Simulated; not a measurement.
# Ge2Cl6, PBE: a self-consistent calculation at fixed positions

Program: an electronic-structure code (development build), plane waves with its own PAW datasets. The cell is a known structure type with other elements put in, at an estimated volume. It was generated, and needn't be a real material.

## Input

Lengths are in Å, energies in eV and positions fractional. Keys for the starting density, mixing and convergence are left out.

```yaml
crystal:
  lattice:
    - [3.627933, 6.283764, 0.0]
    - [-3.627933, 6.283764, 0.0]
    - [0.0, 0.0, 4.117788]
  atoms:
    - { symbol: Ge, position: [0.3333, 0.3334, 0.25] }
    - { symbol: Ge, position: [0.6666, 0.6667, 0.75] }
    - { symbol: Cl, position: [0.3882, 0.9136, 0.25] }
    - { symbol: Cl, position: [0.0864, 0.3018, 0.75] }
    - { symbol: Cl, position: [0.6982, 0.3882, 0.25] }
    - { symbol: Cl, position: [0.6118, 0.0864, 0.75] }
    - { symbol: Cl, position: [0.9136, 0.6982, 0.25] }
    - { symbol: Cl, position: [0.3018, 0.6118, 0.75] }
kpoints:
  mp_grid: { grid: [3, 3, 5], shift: [0.0, 0.0, 0.0] }
magnetization:
  spin_polarized: false
scf:
  occupations: { method: fermi_dirac }
  lower_state_search: "off"
hamiltonian:
  pseudopotentials: { kind: paw }
  xc: pbe
basis:
  ecutwfc: 420
```

## Result

- Free energy: -15069.3920 eV per cell, -1883.6740 eV per atom (its zero depends on the PAW datasets)
- Energy extrapolated to zero smearing: -15069.2305 eV per cell
- Valence electrons: 70
- k-points at the start of the run: 15
- Spin: not polarised

Electrons near each atom are the smooth valence density's integral over a sphere (radii in Å: Ge 1.40, Cl 1.28). The spheres may overlap, only waves up to 11 Å⁻¹ are summed, and the values aren't ionic charges.

| Atom | Electrons |
|---|---|
| Ge 1 | 12.23 |
| Ge 2 | 12.23 |
| Cl 3 | 6.08 |
| Cl 4 | 6.08 |
| Cl 5 | 6.07 |
| Cl 6 | 6.08 |
| Cl 7 | 6.08 |
| Cl 8 | 6.08 |

Long-wave Fourier components of the smooth valence density, as its integral over the cell times exp(-iG·r), in electrons:

| h k l | d, Å | Re | Im |
|---|---|---|---|
| 0 1 0 | 6.284 | -15.0 | 0.00 |
| 1 0 0 | 6.284 | -15.0 | 0.00 |
| 1 1 0 | 6.284 | -15.0 | 0.00 |
| 1 -1 0 | 3.628 | 11.0 | 0.01 |
| 1 2 0 | 3.628 | 11.0 | -0.01 |
| 2 1 0 | 3.628 | 11.0 | 0.01 |
| 0 1 1 | 3.444 | -10.8 | 0.01 |
| 0 1 -1 | 3.444 | 10.8 | -0.01 |
| 1 0 1 | 3.444 | -10.8 | -0.01 |
| 1 0 -1 | 3.444 | 10.8 | 0.01 |
| 1 1 1 | 3.444 | 10.8 | 0.00 |
| 1 1 -1 | 3.444 | -10.8 | 0.00 |
| 0 2 0 | 3.142 | -10.8 | 0.01 |
| 2 0 0 | 3.142 | -10.8 | -0.01 |

This state isn't known to be the ground state.
